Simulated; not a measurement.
# Ca2NaAlF6, PBE: a self-consistent calculation at fixed positions

Program: an electronic-structure code (development build), plane waves with its own PAW datasets. The cell is a known structure type with other elements put in, at an estimated volume. It was generated, and needn't be a real material.

## Input

Lengths are in Å, energies in eV and positions fractional. Keys for the starting density, mixing and convergence are left out.

```yaml
crystal:
  lattice:
    - [0.0, 3.909474, 3.909474]
    - [3.909474, 0.0, 3.909474]
    - [3.909474, 3.909474, 0.0]
  atoms:
    - { symbol: Ca, position: [0.25, 0.25, 0.25] }
    - { symbol: Ca, position: [0.75, 0.75, 0.75] }
    - { symbol: Na, position: [0.5, 0.5, 0.5] }
    - { symbol: Al, position: [0.0, 0.0, 0.0] }
    - { symbol: F, position: [0.7775, 0.2225, 0.2225] }
    - { symbol: F, position: [0.2225, 0.7775, 0.2225] }
    - { symbol: F, position: [0.2225, 0.7775, 0.7775] }
    - { symbol: F, position: [0.7775, 0.2225, 0.7775] }
    - { symbol: F, position: [0.2225, 0.2225, 0.7775] }
    - { symbol: F, position: [0.7775, 0.7775, 0.2225] }
kpoints:
  mp_grid: { grid: [4, 4, 4], shift: [0.0, 0.0, 0.0] }
magnetization:
  spin_polarized: false
scf:
  occupations: { method: fermi_dirac }
  lower_state_search: "off"
hamiltonian:
  pseudopotentials: { kind: paw }
  xc: pbe
basis:
  ecutwfc: 420
```

## Result

- Free energy: -10517.6457 eV per cell, -1051.7646 eV per atom (its zero depends on the PAW datasets)
- Energy extrapolated to zero smearing: -10517.5672 eV per cell
- Valence electrons: 74
- k-points at the start of the run: 8
- Spin: not polarised

Electrons near each atom are the smooth valence density's integral over a sphere (radii in Å: Ca 1.40, Na 1.40, Al 1.40, F 0.96). The spheres may overlap, only waves up to 11 Å⁻¹ are summed, and the values aren't ionic charges.

| Atom | Electrons |
|---|---|
| Ca 1 | 8.48 |
| Ca 2 | 8.48 |
| Na 3 | 8.77 |
| Al 4 | 6.15 |
| F 5 | 6.80 |
| F 6 | 6.80 |
| F 7 | 6.80 |
| F 8 | 6.80 |
| F 9 | 6.80 |
| F 10 | 6.80 |

Long-wave Fourier components of the smooth valence density, as its integral over the cell times exp(-iG·r), in electrons:

| h k l | d, Å | Re | Im |
|---|---|---|---|
| 0 0 1 | 4.514 | 0.19 | 0.00 |
| 0 1 0 | 4.514 | 0.19 | 0.00 |
| 1 0 0 | 4.514 | 0.19 | 0.00 |
| 1 1 1 | 4.514 | 0.19 | 0.00 |
| 0 1 1 | 3.909 | 7.60 | 0.00 |
| 1 0 1 | 3.909 | 7.60 | 0.00 |
| 1 1 0 | 3.909 | 7.60 | 0.00 |
| 0 1 -1 | 2.764 | 7.99 | 0.00 |
| 1 0 -1 | 2.764 | 7.99 | 0.00 |
| 1 1 2 | 2.764 | 7.99 | 0.00 |
| 1 2 1 | 2.764 | 7.99 | 0.00 |
| 1 -1 0 | 2.764 | 7.99 | 0.00 |
| 2 1 1 | 2.764 | 7.99 | 0.00 |
| 0 1 2 | 2.357 | -7.28 | 0.00 |

This state isn't known to be the ground state.
